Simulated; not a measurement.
# Se3TeCu2Al2, a composed functional: a self-consistent calculation at fixed positions

Program: an electronic-structure code (development build), plane waves with its own PAW datasets. The cell is a crystal's, with a point defect. It was generated, and needn't be a real material.

## Input

Lengths are in Å, energies in eV and positions fractional. Keys for the starting density, mixing and convergence are left out.

```yaml
crystal:
  lattice:
    - [-0.061795, 5.756039, -0.073543]
    - [5.656366, -0.061795, -0.026538]
    - [2.823087, 2.918623, -5.598339]
  atoms:
    - { symbol: Se, position: [0.364349, 0.340976, 0.712964] }
    - { symbol: Te, position: [0.618561, 0.111349, 0.246691] }
    - { symbol: Se, position: [0.87795, 0.865543, 0.717831] }
    - { symbol: Se, position: [0.023149, 0.628381, 0.287142] }
    - { symbol: Cu, position: [0.961279, 0.999616, 0.024643] }
    - { symbol: Cu, position: [0.830875, 0.25374, 0.458202] }
    - { symbol: Al, position: [0.506321, 0.509894, 0.993317] }
    - { symbol: Al, position: [0.21182, 0.783049, 0.476918] }
kpoints:
  mp_grid: { grid: [4, 4, 3], shift: [0.0, 0.0, 0.0] }
magnetization:
  spin_polarized: false
scf:
  occupations: { method: cold, width: 0.0129 }
  lower_state_search: "off"
hamiltonian:
  pseudopotentials: { kind: paw }
  xc: { exchange: { b88: 0.23, slater: 0.77 }, correlation: pbe }
basis:
  ecutwfc: 420
```

## Result

- Free energy: -37066.6456 eV per cell, -4633.3307 eV per atom (its zero depends on the PAW datasets)
- Energy extrapolated to zero smearing: -37066.6456 eV per cell
- Valence electrons: 108
- k-points at the start of the run: 26
- Spin: not polarised

Electrons near each atom are the smooth valence density's integral over a sphere (radii in Å: Se 1.40, Te 1.40, Cu 1.40, Al 1.40). The spheres may overlap, only waves up to 11 Å⁻¹ are summed, and the values aren't ionic charges.

| Atom | Electrons |
|---|---|
| Se 1 | 14.90 |
| Te 2 | 14.50 |
| Se 3 | 15.32 |
| Se 4 | 15.56 |
| Cu 5 | 18.87 |
| Cu 6 | 19.16 |
| Al 7 | 1.93 |
| Al 8 | 2.51 |

Long-wave Fourier components of the smooth valence density, as its integral over the cell times exp(-iG·r), in electrons:

| h k l | d, Å | Re | Im |
|---|---|---|---|
| 0 0 1 | 5.547 | -8.67 | -6.90 |
| 1 0 1 | 5.162 | 15.1 | -15.3 |
| 0 1 1 | 5.058 | 16.1 | 11.6 |
| 1 0 0 | 5.054 | 28.7 | 23.5 |
| 0 1 0 | 5.019 | 17.5 | -15.1 |
| 1 -1 0 | 4.078 | 5.08 | 0.80 |
| 1 1 1 | 3.990 | 0.32 | 2.71 |
| 1 -1 1 | 3.303 | 24.1 | 42.0 |
| 1 1 2 | 3.278 | 47.5 | -40.9 |
| 1 -1 -1 | 3.268 | 27.0 | -43.1 |
| 1 1 0 | 3.201 | 17.1 | 37.3 |
| 1 0 2 | 3.148 | 11.1 | 14.0 |
| 0 1 2 | 3.109 | 14.0 | -21.2 |
| 0 1 -1 | 3.081 | 17.5 | 13.0 |

This state isn't known to be the ground state.
